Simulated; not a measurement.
# La2Ge4Si2Ho, BLYP: a self-consistent calculation at fixed positions

Program: an electronic-structure code (development build), plane waves with its own PAW datasets. The cell is a known structure type with other elements put in, at an estimated volume. It was generated, and needn't be a real material.

## Input

Lengths are in Å, energies in eV and positions fractional. Keys for the starting density, mixing and convergence are left out.

```yaml
crystal:
  lattice:
    - [4.279599, 0.0, 0.0]
    - [2.139799, -10.872609, 0.0]
    - [0.0, 0.0, -4.511012]
  atoms:
    - { symbol: La, position: [0.16537, 0.66926, 0.0] }
    - { symbol: La, position: [0.83463, 0.33074, 0.0] }
    - { symbol: Ge, position: [0.05651, 0.88698, 0.5] }
    - { symbol: Ge, position: [0.94349, 0.11302, 0.5] }
    - { symbol: Ge, position: [0.4433, 0.1134, 0.0] }
    - { symbol: Ge, position: [0.5567, 0.8866, 0.0] }
    - { symbol: Si, position: [0.28647, 0.42706, 0.5] }
    - { symbol: Si, position: [0.71353, 0.57294, 0.5] }
    - { symbol: Ho, position: [0.0, 0.0, 0.0] }
kpoints:
  mp_grid: { grid: [4, 2, 4], shift: [0.5, 0.0, 0.0] }
magnetization:
  spin_polarized: false
scf:
  occupations: { method: fermi_dirac, width: 0.0589 }
  lower_state_search: "off"
hamiltonian:
  pseudopotentials: { kind: paw }
  xc: blyp
basis:
  ecutwfc: 420
```

## Result

- Free energy: -42376.5570 eV per cell, -4708.5063 eV per atom (its zero depends on the PAW datasets)
- Energy extrapolated to zero smearing: -42376.4545 eV per cell
- Valence electrons: 107
- k-points at the start of the run: 12
- Spin: not polarised

Electrons near each atom are the smooth valence density's integral over a sphere (radii in Å: La 1.40, Ge 1.40, Si 1.40, Ho 1.40). The spheres may overlap, only waves up to 11 Å⁻¹ are summed, and the values aren't ionic charges.

| Atom | Electrons |
|---|---|
| La 1 | 8.21 |
| La 2 | 8.21 |
| Ge 3 | 13.10 |
| Ge 4 | 13.10 |
| Ge 5 | 13.22 |
| Ge 6 | 13.22 |
| Si 7 | 3.11 |
| Si 8 | 3.11 |
| Ho 9 | 20.01 |

Long-wave Fourier components of the smooth valence density, as its integral over the cell times exp(-iG·r), in electrons:

| h k l | d, Å | Re | Im |
|---|---|---|---|
| 0 1 0 | 10.873 | 44.8 | 0.00 |
| 0 2 0 | 5.436 | 20.5 | 0.00 |
| 0 0 1 | 4.511 | 25.8 | 0.00 |
| 1 0 0 | 4.199 | 21.9 | 0.00 |
| 1 1 0 | 4.199 | 21.9 | 0.00 |
| 0 1 1 | 4.167 | 14.2 | 0.00 |
| 0 1 -1 | 4.167 | 14.2 | 0.00 |
| 1 2 0 | 3.685 | 7.19 | 0.00 |
| 1 -1 0 | 3.685 | 7.19 | 0.00 |
| 0 3 0 | 3.624 | 2.31 | 0.00 |
| 0 2 1 | 3.471 | 7.76 | 0.00 |
| 0 2 -1 | 3.471 | 7.76 | 0.00 |
| 1 0 1 | 3.074 | -18.2 | 0.00 |
| 1 0 -1 | 3.074 | -18.2 | 0.00 |

This state isn't known to be the ground state.
